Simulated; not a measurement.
# Hf4Ga8, PBE: a self-consistent calculation at fixed positions

Program: an electronic-structure code (development build), plane waves with its own PAW datasets. The cell is a known structure type with other elements put in, then strained and with its atoms displaced. It was generated, and needn't be a real material.

## Input

Lengths are in Å, energies in eV and positions fractional. Keys for the starting density, mixing and convergence are left out.

```yaml
crystal:
  lattice:
    - [-0.011126, 3.922984, 0.0736]
    - [3.983707, -0.011126, -0.131924]
    - [2.469966, 1.686088, -14.446767]
  atoms:
    - { symbol: Hf, position: [0.421323, 0.258024, 0.598786] }
    - { symbol: Hf, position: [0.218652, 0.397572, 0.088117] }
    - { symbol: Hf, position: [0.529763, 0.899922, 0.404762] }
    - { symbol: Hf, position: [0.780693, 0.499123, 0.922015] }
    - { symbol: Ga, position: [0.309483, 0.070925, 0.926718] }
    - { symbol: Ga, position: [0.033089, 0.294568, 0.429493] }
    - { symbol: Ga, position: [0.711902, 0.053477, 0.065] }
    - { symbol: Ga, position: [0.990888, 0.743602, 0.558262] }
    - { symbol: Ga, position: [0.672667, 0.341059, 0.261287] }
    - { symbol: Ga, position: [0.381907, 0.692625, 0.740596] }
    - { symbol: Ga, position: [0.846492, 0.1023, 0.717251] }
    - { symbol: Ga, position: [0.126766, 0.829467, 0.250956] }
kpoints:
  mp_grid: { grid: [5, 5, 2], shift: [0.5, 0.5, 0.0] }
magnetization:
  spin_polarized: false
scf:
  occupations: { method: fermi_dirac }
  lower_state_search: "off"
hamiltonian:
  pseudopotentials: { kind: paw }
  xc: pbe
basis:
  ecutwfc: 420
```

## Result

- Free energy: -93149.5817 eV per cell, -7762.4651 eV per atom (its zero depends on the PAW datasets)
- Energy extrapolated to zero smearing: -93149.4614 eV per cell
- Valence electrons: 208
- k-points at the start of the run: 26
- Spin: not polarised

Electrons near each atom are the smooth valence density's integral over a sphere (radii in Å: Hf 1.40, Ga 1.40). The spheres may overlap, only waves up to 11 Å⁻¹ are summed, and the values aren't ionic charges.

| Atom | Electrons |
|---|---|
| Hf 1 | 24.13 |
| Hf 2 | 24.10 |
| Hf 3 | 24.10 |
| Hf 4 | 24.07 |
| Ga 5 | 12.23 |
| Ga 6 | 12.28 |
| Ga 7 | 12.52 |
| Ga 8 | 12.27 |
| Ga 9 | 12.12 |
| Ga 10 | 12.06 |
| Ga 11 | 12.21 |
| Ga 12 | 11.96 |

Long-wave Fourier components of the smooth valence density, as its integral over the cell times exp(-iG·r), in electrons:

| h k l | d, Å | Re | Im |
|---|---|---|---|
| 0 0 1 | 14.386 | -2.26 | -1.49 |
| 0 0 2 | 7.193 | 25.7 | -4.21 |
| 0 0 3 | 4.795 | 20.4 | 1.12 |
| 0 1 1 | 3.976 | -23.6 | -14.8 |
| 0 1 0 | 3.905 | -1.10 | -24.3 |
| 1 0 0 | 3.905 | -14.9 | -3.68 |
| 1 0 1 | 3.866 | 8.23 | 0.34 |
| 0 1 2 | 3.763 | -30.7 | -7.00 |
| 1 0 -1 | 3.678 | 16.5 | 10.1 |
| 0 0 4 | 3.597 | -16.6 | 9.89 |
| 0 1 -1 | 3.590 | -25.3 | -5.85 |
| 1 0 2 | 3.583 | -26.1 | -6.01 |
| 0 1 3 | 3.378 | 15.5 | -30.0 |
| 1 0 -2 | 3.298 | 26.4 | 2.21 |

This state isn't known to be the ground state.
